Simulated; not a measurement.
# AgLi2Pb, PBE with spin-orbit coupling: a self-consistent calculation at fixed positions

Program: an electronic-structure code (development build), plane waves with its own PAW datasets. The cell matches entry 1509444 of the Crystallography Open Database, at 0.972 times its volume per atom.

## Input

Lengths are in Å, energies in eV and positions fractional. Keys for the starting density, mixing and convergence are left out.

```yaml
crystal:
  lattice:
    - [0.0, 3.307881, 3.307881]
    - [3.307881, 0.0, 3.307881]
    - [3.307881, 3.307881, 0.0]
  atoms:
    - { symbol: Ag, position: [0.75, 0.75, 0.75] }
    - { symbol: Li, position: [0.25, 0.25, 0.25] }
    - { symbol: Pb, position: [0.0, 0.0, 0.0] }
    - { symbol: Li, position: [0.5, 0.5, 0.5] }
kpoints:
  mp_grid: { grid: [5, 5, 5], shift: [0.0, 0.0, 0.0] }
magnetization:
  noncollinear: true
  spin_orbit: true
scf:
  occupations: { method: gaussian, width: 0.0357 }
hamiltonian:
  pseudopotentials: { kind: paw_fr }
  xc: pbe
basis:
  ecutwfc: 420
```

## Result

- Free energy: -19948.4797 eV per cell, -4987.1199 eV per atom (its zero depends on the PAW datasets)
- Energy extrapolated to zero smearing: -19948.4785 eV per cell
- Valence electrons: 39
- k-points at the start of the run: 10
- Spin: spinor wavefunctions, with every site's spin moment under 0.01 μB

Electrons near each atom are the smooth valence density's integral over a sphere (radii in Å: Ag 1.40, Li 1.40, Pb 1.40). The spheres may overlap, only waves up to 11 Å⁻¹ are summed, and the values aren't ionic charges.

| Atom | Electrons |
|---|---|
| Ag 1 | 18.11 |
| Li 2 | 2.69 |
| Pb 3 | 12.19 |
| Li 4 | 2.63 |

Long-wave Fourier components of the smooth valence density, as the integral over the cell of the density times exp(-iG·r), in electrons:

| h k l | d, Å | Re | Im |
|---|---|---|---|
| 0 0 1 | 3.820 | 7.22 | 12.5 |
| 0 1 0 | 3.820 | 7.22 | 12.5 |
| 1 0 0 | 3.820 | 7.22 | 12.5 |
| 1 1 1 | 3.820 | 7.22 | -12.5 |
| 0 1 1 | 3.308 | -5.22 | 0.00 |
| 1 0 1 | 3.308 | -5.22 | 0.00 |
| 1 1 0 | 3.308 | -5.22 | 0.00 |
| 0 1 -1 | 2.339 | 18.7 | 0.00 |
| 1 0 -1 | 2.339 | 18.7 | 0.00 |
| 1 1 2 | 2.339 | 18.7 | 0.00 |
| 1 2 1 | 2.339 | 18.7 | 0.00 |
| 1 -1 0 | 2.339 | 18.7 | 0.00 |
| 2 1 1 | 2.339 | 18.7 | 0.00 |
| 1 1 -1 | 1.995 | 2.71 | 6.80 |

This state isn't known to be the ground state.
